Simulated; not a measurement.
# La2Co2O3Se2, r2SCAN +U: a self-consistent calculation at fixed positions

Program: an electronic-structure code (development build), plane waves with its own PAW datasets. The cell is strained, with displaced atoms. It was generated, and needn't be a real material.

## Input

Lengths are in Å, energies in eV and positions fractional. Keys for the starting density, mixing and convergence are left out.

```yaml
crystal:
  lattice:
    - [0.056052, 4.040736, -0.01128]
    - [4.078949, 0.056052, -0.005565]
    - [2.080097, 2.073928, -9.006975]
  atoms:
    - { symbol: La, position: [0.614853, 0.717434, 0.661423] }
    - { symbol: La, position: [0.302652, 0.331696, 0.392663] }
    - { symbol: Co, position: [0.991853, 0.506107, 0.025693] }
    - { symbol: Co, position: [0.476123, 0.963329, 0.025033] }
    - { symbol: O, position: [0.243164, 0.771697, 0.473305] }
    - { symbol: O, position: [0.720541, 0.285427, 0.499983] }
    - { symbol: O, position: [0.532814, 0.473383, 0.002341] }
    - { symbol: Se, position: [0.124106, 0.100794, 0.827703] }
    - { symbol: Se, position: [0.888455, 0.851758, 0.211785] }
kpoints:
  mp_grid: { grid: [5, 5, 2], shift: [0.5, 0.0, 0.0] }
magnetization:
  spin_polarized: false
scf:
  occupations: { method: fermi_dirac }
  lower_state_search: "off"
hamiltonian:
  pseudopotentials: { kind: paw }
  xc: r2scan
  hubbard:
    projectors: all-electron-ortho-atomic
    sites: [{ species: Co, l: d, u_eff: 4.4 }]
basis:
  ecutwfc: 500
```

## Result

- Free energy: -35458.2958 eV per cell, -3939.8106 eV per atom (its zero depends on the PAW datasets)
- Energy extrapolated to zero smearing: -35458.2499 eV per cell
- Valence electrons: 106
- k-points at the start of the run: 26
- Spin: not polarised

Electrons near each atom are the smooth valence density's integral over a sphere (radii in Å: La 1.40, Co 1.39, O 0.95, Se 1.40). The spheres may overlap, only waves up to 11 Å⁻¹ are summed, and the values aren't ionic charges.

| Atom | Electrons |
|---|---|
| La 1 | 8.14 |
| La 2 | 8.61 |
| Co 3 | 16.57 |
| Co 4 | 16.48 |
| O 5 | 5.79 |
| O 6 | 5.78 |
| O 7 | 5.71 |
| Se 8 | 15.17 |
| Se 9 | 15.12 |

Eigenvalues of the Hubbard occupation matrices (for one spin):

- Co 3 3d: 0.19 0.70 0.98 0.99 0.99
- Co 4 3d: 0.18 0.69 0.98 0.99 0.99

Long-wave Fourier components of the smooth valence density, as its integral over the cell times exp(-iG·r), in electrons:

| h k l | d, Å | Re | Im |
|---|---|---|---|
| 0 0 1 | 8.998 | 24.6 | -5.53 |
| 0 0 2 | 4.499 | 22.9 | -2.00 |
| 0 1 1 | 3.979 | 14.4 | 5.40 |
| 0 1 0 | 3.975 | 7.83 | 6.19 |
| 1 0 1 | 3.946 | 14.2 | -4.21 |
| 1 0 0 | 3.937 | 6.74 | -2.94 |
| 0 1 2 | 3.377 | 0.85 | -1.40 |
| 0 1 -1 | 3.368 | -6.16 | 0.22 |
| 1 0 2 | 3.359 | 2.23 | -0.01 |
| 1 0 -1 | 3.342 | -2.80 | 3.03 |
| 0 0 3 | 2.999 | 5.71 | -10.2 |
| 1 1 1 | 2.910 | -0.97 | -2.11 |
| 1 -1 0 | 2.831 | -1.62 | -5.42 |
| 1 1 2 | 2.774 | -2.88 | 2.88 |

This state isn't known to be the ground state.
